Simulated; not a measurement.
# CuSe4SnRb2, r2SCAN: a self-consistent calculation at fixed positions

Program: an electronic-structure code (development build), plane waves with its own PAW datasets. The cell is a known structure type with other elements put in, at an estimated volume. It was generated, and needn't be a real material.

## Input

Lengths are in Å, energies in eV and positions fractional. Keys for the starting density, mixing and convergence are left out.

```yaml
crystal:
  lattice:
    - [-4.18845442, 4.18845442, 3.51331331]
    - [4.18845442, -4.18845442, 3.51331331]
    - [4.18845442, 4.18845442, -3.51331331]
  atoms:
    - { symbol: Cu, position: [0.0, 0.0, 0.0] }
    - { symbol: Se, position: [0.4297, 0.4297, 0.3422] }
    - { symbol: Se, position: [0.5703, 0.9125, 0.0] }
    - { symbol: Se, position: [0.0875, 0.0875, 0.6578] }
    - { symbol: Se, position: [0.9125, 0.5703, 0.0] }
    - { symbol: Sn, position: [0.5, 0.5, 0.0] }
    - { symbol: Rb, position: [0.0, 0.5, 0.5] }
    - { symbol: Rb, position: [0.5, 0.0, 0.5] }
kpoints:
  mp_grid: { grid: [4, 4, 3], shift: [0.0, 0.0, 0.0] }
magnetization:
  spin_polarized: false
scf:
  occupations: { method: gaussian, width: 0.141 }
  lower_state_search: "off"
hamiltonian:
  pseudopotentials: { kind: paw }
  xc: r2scan
basis:
  ecutwfc: 500
```

## Result

- Free energy: -41143.8679 eV per cell, -5142.9835 eV per atom (its zero depends on the PAW datasets)
- Energy extrapolated to zero smearing: -41143.8135 eV per cell
- Valence electrons: 115
- k-points at the start of the run: 17
- Spin: not polarised

Electrons near each atom are the smooth valence density's integral over a sphere (radii in Å: Cu 1.40, Se 1.40, Sn 1.40, Rb 1.40). The spheres may overlap, only waves up to 11 Å⁻¹ are summed, and the values aren't ionic charges.

| Atom | Electrons |
|---|---|
| Cu 1 | 18.04 |
| Se 2 | 14.94 |
| Se 3 | 14.94 |
| Se 4 | 14.94 |
| Se 5 | 14.94 |
| Sn 6 | 12.14 |
| Rb 7 | 7.49 |
| Rb 8 | 7.49 |

Long-wave Fourier components of the smooth valence density, as its integral over the cell times exp(-iG·r), in electrons:

| h k l | d, Å | Re | Im |
|---|---|---|---|
| 0 0 1 | 5.923 | 28.2 | 0.00 |
| 1 -1 0 | 5.923 | 28.2 | 0.00 |
| 0 1 0 | 5.383 | 4.50 | 0.00 |
| 0 1 -1 | 5.383 | 4.50 | 0.00 |
| 1 0 0 | 5.383 | 4.50 | 0.00 |
| 1 0 -1 | 5.383 | 4.50 | 0.00 |
| 1 -1 1 | 4.189 | 9.59 | 0.00 |
| 1 -1 -1 | 4.189 | 9.59 | 0.00 |
| 1 1 -1 | 3.513 | -13.2 | 0.00 |
| 0 1 1 | 3.306 | 7.06 | 34.1 |
| 0 1 -2 | 3.306 | 7.06 | 34.1 |
| 1 0 1 | 3.306 | 7.06 | 34.1 |
| 1 0 -2 | 3.306 | 7.06 | 34.1 |
| 1 -2 0 | 3.306 | 7.06 | 34.1 |

This state isn't known to be the ground state.
